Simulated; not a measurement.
# Ba3V2O8, r2SCAN: a self-consistent calculation at fixed positions

Program: an electronic-structure code (development build), plane waves with its own PAW datasets. The cell is strained, with displaced atoms. It was generated, and needn't be a real material.

## Input

Lengths are in Å, energies in eV and positions fractional. Keys for the starting density, mixing and convergence are left out.

```yaml
crystal:
  lattice:
    - [2.95874365, 1.58806173, 7.46430491]
    - [-2.92840239, 1.64700052, 7.43808474]
    - [0.06621312, -3.48152289, 7.5091566]
  atoms:
    - { symbol: Ba, position: [0.00201581, 0.99829519, 0.99668619] }
    - { symbol: Ba, position: [0.79065106, 0.79876242, 0.79721829] }
    - { symbol: Ba, position: [0.20629566, 0.205318, 0.20250571] }
    - { symbol: V, position: [0.59332551, 0.59428042, 0.59042938] }
    - { symbol: V, position: [0.40642837, 0.40656004, 0.40777556] }
    - { symbol: O, position: [0.66601332, 0.66969141, 0.66806496] }
    - { symbol: O, position: [0.326637, 0.3349072, 0.33289131] }
    - { symbol: O, position: [0.7254843, 0.25304061, 0.72234424] }
    - { symbol: O, position: [0.71885571, 0.72521602, 0.25382939] }
    - { symbol: O, position: [0.25334462, 0.71921848, 0.72484889] }
    - { symbol: O, position: [0.271551, 0.74744749, 0.28007743] }
    - { symbol: O, position: [0.74214714, 0.28000964, 0.27918927] }
    - { symbol: O, position: [0.27575395, 0.28240836, 0.74442327] }
kpoints:
  mp_grid: { grid: [4, 4, 4], shift: [0.0, 0.0, 0.5] }
magnetization:
  spin_polarized: false
scf:
  occupations: { method: fermi_dirac, width: 0.0204 }
  lower_state_search: "off"
hamiltonian:
  pseudopotentials: { kind: paw }
  xc: r2scan
basis:
  ecutwfc: 500
```

## Result

- Free energy: -28295.6862 eV per cell, -2176.5912 eV per atom (its zero depends on the PAW datasets)
- Energy extrapolated to zero smearing: -28295.6862 eV per cell
- Valence electrons: 104
- k-points at the start of the run: 32
- Spin: not polarised

Electrons near each atom are the smooth valence density's integral over a sphere (radii in Å: Ba 1.40, V 1.40, O 0.95). The spheres may overlap, only waves up to 11 Å⁻¹ are summed, and the values aren't ionic charges.

| Atom | Electrons |
|---|---|
| Ba 1 | 7.28 |
| Ba 2 | 7.30 |
| Ba 3 | 7.30 |
| V 4 | 15.06 |
| V 5 | 15.11 |
| O 6 | 5.71 |
| O 7 | 5.71 |
| O 8 | 5.73 |
| O 9 | 5.74 |
| O 10 | 5.74 |
| O 11 | 5.73 |
| O 12 | 5.76 |
| O 13 | 5.73 |

Long-wave Fourier components of the smooth valence density, as the integral over the cell of the density times exp(-iG·r), in electrons:

| h k l | d, Å | Re | Im |
|---|---|---|---|
| 1 1 1 | 7.469 | 0.74 | 0.25 |
| 0 0 1 | 4.994 | -17.4 | 0.09 |
| 0 1 0 | 4.992 | -17.3 | 0.19 |
| 1 0 0 | 4.926 | -17.2 | -0.26 |
| 1 0 1 | 4.707 | 9.69 | 0.13 |
| 0 1 1 | 4.614 | 10.1 | 0.23 |
| 1 1 0 | 4.601 | 9.48 | 0.30 |
| 1 1 2 | 3.812 | -17.1 | 0.24 |
| 1 2 1 | 3.753 | -17.1 | 0.27 |
| 2 1 1 | 3.745 | -17.0 | -0.19 |
| 2 2 2 | 3.734 | -25.6 | 0.12 |
| 2 1 2 | 3.410 | 21.3 | 0.12 |
| 1 2 2 | 3.359 | 21.4 | 0.35 |
| 2 2 1 | 3.329 | 21.4 | -0.19 |

This state isn't known to be the ground state.
